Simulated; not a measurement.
# F8Ba2Cu2, PBE: a self-consistent calculation at fixed positions

Program: an electronic-structure code (development build), plane waves with its own PAW datasets. The cell is disordered. It was generated, and needn't be a real material.

## Input

Lengths are in Å, energies in eV and positions fractional. Keys for the starting density, mixing and convergence are left out.

```yaml
crystal:
  lattice:
    - [5.724433, -0.467414, 1.3424]
    - [0.087292, 5.945137, -0.064204]
    - [-0.189745, 0.467116, 5.16451]
  atoms:
    - { symbol: F, position: [0.822392, 0.591319, 0.706954] }
    - { symbol: F, position: [0.719215, 0.918468, 0.385128] }
    - { symbol: F, position: [0.372163, 0.189747, 0.531746] }
    - { symbol: F, position: [0.259757, 0.917843, 0.076939] }
    - { symbol: F, position: [0.401815, 0.88957, 0.402364] }
    - { symbol: F, position: [0.193524, 0.06111, 0.348113] }
    - { symbol: F, position: [0.526227, 0.631695, 0.36012] }
    - { symbol: F, position: [0.178403, 0.147596, 0.917157] }
    - { symbol: Ba, position: [0.625667, 0.219798, 0.003025] }
    - { symbol: Ba, position: [0.098402, 0.499035, 0.270146] }
    - { symbol: Cu, position: [0.08746, 0.846135, 0.732933] }
    - { symbol: Cu, position: [0.514685, 0.759916, 0.760765] }
kpoints:
  mp_grid: { grid: [3, 3, 4], shift: [0.0, 0.0, 0.0] }
magnetization:
  spin_polarized: false
scf:
  occupations: { method: fermi_dirac }
  lower_state_search: "off"
hamiltonian:
  pseudopotentials: { kind: paw }
  xc: pbe
basis:
  ecutwfc: 420
```

## Result

- Free energy: -31604.9422 eV per cell, -2633.7452 eV per atom (its zero depends on the PAW datasets)
- Energy extrapolated to zero smearing: -31604.8236 eV per cell
- Valence electrons: 114
- k-points at the start of the run: 19
- Spin: not polarised

Electrons near each atom are the smooth valence density's integral over a sphere (radii in Å: F 0.96, Ba 1.40, Cu 1.40). The spheres may overlap, only waves up to 11 Å⁻¹ are summed, and the values aren't ionic charges.

| Atom | Electrons |
|---|---|
| F 1 | 6.69 |
| F 2 | 6.67 |
| F 3 | 6.67 |
| F 4 | 6.73 |
| F 5 | 6.68 |
| F 6 | 6.71 |
| F 7 | 6.65 |
| F 8 | 6.71 |
| Ba 9 | 7.34 |
| Ba 10 | 7.33 |
| Cu 11 | 18.24 |
| Cu 12 | 18.26 |

Long-wave Fourier components of the smooth valence density, as the integral over the cell of the density times exp(-iG·r), in electrons:

| h k l | d, Å | Re | Im |
|---|---|---|---|
| 0 1 0 | 5.907 | 24.3 | 30.0 |
| 1 0 0 | 5.777 | -11.9 | -20.4 |
| 0 0 1 | 5.079 | -9.83 | 16.9 |
| 1 -1 0 | 4.314 | 3.37 | -12.3 |
| 1 0 1 | 4.235 | 3.80 | 1.99 |
| 0 1 1 | 4.041 | -22.4 | -6.82 |
| 1 1 0 | 3.968 | -2.43 | -26.0 |
| 0 1 -1 | 3.685 | 20.4 | -10.6 |
| 1 0 -1 | 3.499 | 8.28 | -5.39 |
| 1 1 1 | 3.468 | 15.4 | 6.13 |
| 1 -1 1 | 3.416 | 5.07 | 2.69 |
| 1 -1 -1 | 3.174 | -15.2 | -7.47 |
| 0 2 0 | 2.954 | -12.7 | 5.56 |
| 2 0 0 | 2.889 | 7.38 | -17.8 |

This state isn't known to be the ground state.
